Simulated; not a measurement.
# Cs2Ni2Cl6, PBEsol: a self-consistent calculation at fixed positions

Program: an electronic-structure code (development build), plane waves with its own PAW datasets. The cell is a slab in vacuum. It was generated, and needn't be a real material.

## Input

Lengths are in Å, energies in eV and positions fractional. Keys for the starting density, mixing and convergence are left out.

```yaml
crystal:
  lattice:
    - [7.307623, 0.0, 0.0]
    - [-3.853265, 8.803171, 0.0]
    - [0.0, 0.0, 16.205305]
  atoms:
    - { symbol: Cs, position: [0.656369, 0.381316, 0.060042] }
    - { symbol: Cs, position: [0.393511, 0.826773, 0.072743] }
    - { symbol: Ni, position: [0.1554, 0.347108, 0.218015] }
    - { symbol: Ni, position: [0.083163, 0.11147, 0.084261] }
    - { symbol: Cl, position: [0.073625, 0.538916, 0.223298] }
    - { symbol: Cl, position: [0.849442, 0.171872, 0.179335] }
    - { symbol: Cl, position: [0.931244, 0.824788, 0.090245] }
    - { symbol: Cl, position: [0.3546, 0.151221, 0.184795] }
    - { symbol: Cl, position: [0.493265, 0.56203, 0.222088] }
    - { symbol: Cl, position: [0.232883, 0.423414, 0.053453] }
kpoints:
  mp_grid: { grid: [3, 2, 1], shift: [0.5, 0.0, 0.0] }
magnetization:
  spin_polarized: false
scf:
  occupations: { method: cold, width: 0.0178 }
  lower_state_search: "off"
hamiltonian:
  pseudopotentials: { kind: paw }
  xc: pbesol
basis:
  ecutwfc: 420
```

## Result

- Free energy: -29152.5884 eV per cell, -2915.2588 eV per atom (its zero depends on the PAW datasets)
- Energy extrapolated to zero smearing: -29152.5884 eV per cell
- Valence electrons: 96
- k-points at the start of the run: 4
- Spin: not polarised

Electrons near each atom are the smooth valence density's integral over a sphere (radii in Å: Cs 1.40, Ni 1.38, Cl 1.28). The spheres may overlap, only waves up to 11 Å⁻¹ are summed, and the values aren't ionic charges.

| Atom | Electrons |
|---|---|
| Cs 1 | 6.69 |
| Cs 2 | 6.67 |
| Ni 3 | 17.29 |
| Ni 4 | 16.96 |
| Cl 5 | 6.16 |
| Cl 6 | 6.15 |
| Cl 7 | 6.11 |
| Cl 8 | 6.11 |
| Cl 9 | 6.07 |
| Cl 10 | 6.11 |

Long-wave Fourier components of the smooth valence density, as its integral over the cell times exp(-iG·r), in electrons:

| h k l | d, Å | Re | Im |
|---|---|---|---|
| 0 0 1 | 16.205 | 54.6 | -65.5 |
| 0 1 0 | 8.803 | -7.27 | -27.7 |
| 0 0 2 | 8.103 | -10.2 | -56.6 |
| 0 1 1 | 7.736 | -16.9 | -3.23 |
| 0 1 -1 | 7.736 | 26.9 | -22.5 |
| 1 -1 0 | 6.803 | 21.1 | 20.0 |
| 1 0 0 | 6.694 | 20.2 | -27.2 |
| 1 -1 1 | 6.272 | 33.2 | -8.29 |
| 1 -1 -1 | 6.272 | -3.86 | 17.9 |
| 1 0 1 | 6.187 | -9.36 | -27.3 |
| 1 0 -1 | 6.187 | 32.3 | 2.61 |
| 0 1 2 | 5.962 | 0.34 | 4.18 |
| 0 1 -2 | 5.962 | 32.9 | 17.1 |
| 0 0 3 | 5.402 | -19.8 | -12.0 |

This state isn't known to be the ground state.
